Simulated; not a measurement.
# Pb4F8, a composed functional: a self-consistent calculation at fixed positions

Program: an electronic-structure code (development build), plane waves with its own PAW datasets. The cell is disordered. It was generated, and needn't be a real material.

## Input

Lengths are in Å, energies in eV and positions fractional. Keys for the starting density, mixing and convergence are left out.

```yaml
crystal:
  lattice:
    - [5.99172, 0.188315, -0.301899]
    - [0.678538, 5.933966, 0.562529]
    - [-1.341606, -0.069067, 6.517848]
  atoms:
    - { symbol: Pb, position: [0.692424, 0.581268, 0.540738] }
    - { symbol: Pb, position: [0.752256, 0.345402, 0.054403] }
    - { symbol: Pb, position: [0.389978, 0.079954, 0.259374] }
    - { symbol: Pb, position: [0.262449, 0.754038, 0.779159] }
    - { symbol: F, position: [0.37138, 0.540976, 0.180425] }
    - { symbol: F, position: [0.813259, 0.086366, 0.643663] }
    - { symbol: F, position: [0.948762, 0.842555, 0.372714] }
    - { symbol: F, position: [0.890163, 0.700232, 0.916374] }
    - { symbol: F, position: [0.462019, 0.243944, 0.639953] }
    - { symbol: F, position: [0.101883, 0.198931, 0.832848] }
    - { symbol: F, position: [0.642064, 0.926461, 0.986478] }
    - { symbol: F, position: [0.999995, 0.927399, 0.089367] }
kpoints:
  mp_grid: { grid: [3, 3, 3], shift: [0.5, 0.0, 0.5] }
magnetization:
  spin_polarized: false
scf:
  occupations: { method: fermi_dirac }
  lower_state_search: "off"
hamiltonian:
  pseudopotentials: { kind: paw }
  xc:
    exchange: { pbe: { weight: 1.0, kappa: 1.263, mu: 0.1021 } }
    correlation: pbesol
basis:
  ecutwfc: 420
```

## Result

- Free energy: -53254.6637 eV per cell, -4437.8886 eV per atom (its zero depends on the PAW datasets)
- Energy extrapolated to zero smearing: -53254.6111 eV per cell
- Valence electrons: 112
- k-points at the start of the run: 14
- Spin: not polarised

Electrons near each atom are the smooth valence density's integral over a sphere (radii in Å: Pb 1.40, F 0.96). The spheres may overlap, only waves up to 11 Å⁻¹ are summed, and the values aren't ionic charges.

| Atom | Electrons |
|---|---|
| Pb 1 | 11.70 |
| Pb 2 | 11.66 |
| Pb 3 | 11.67 |
| Pb 4 | 11.63 |
| F 5 | 6.59 |
| F 6 | 6.53 |
| F 7 | 6.55 |
| F 8 | 6.56 |
| F 9 | 6.56 |
| F 10 | 6.55 |
| F 11 | 6.57 |
| F 12 | 6.55 |

Long-wave Fourier components of the smooth valence density, as its integral over the cell times exp(-iG·r), in electrons:

| h k l | d, Å | Re | Im |
|---|---|---|---|
| 0 0 1 | 6.411 | 12.3 | 4.72 |
| 0 1 0 | 5.912 | 9.24 | 5.07 |
| 1 0 0 | 5.736 | -2.60 | 10.7 |
| 1 0 -1 | 4.971 | 9.43 | -6.98 |
| 0 1 1 | 4.575 | 1.51 | -3.18 |
| 1 1 0 | 4.490 | 9.80 | 3.75 |
| 0 1 -1 | 4.149 | 5.47 | 3.10 |
| 1 1 -1 | 3.927 | -0.85 | -4.61 |
| 1 -1 0 | 3.824 | 6.53 | -16.0 |
| 1 0 1 | 3.808 | 6.69 | 4.78 |
| 1 -1 -1 | 3.693 | -0.58 | 11.4 |
| 1 1 1 | 3.470 | 6.72 | 2.67 |
| 0 0 2 | 3.206 | -0.39 | -9.24 |
| 1 0 -2 | 3.175 | -3.82 | 20.0 |

This state isn't known to be the ground state.
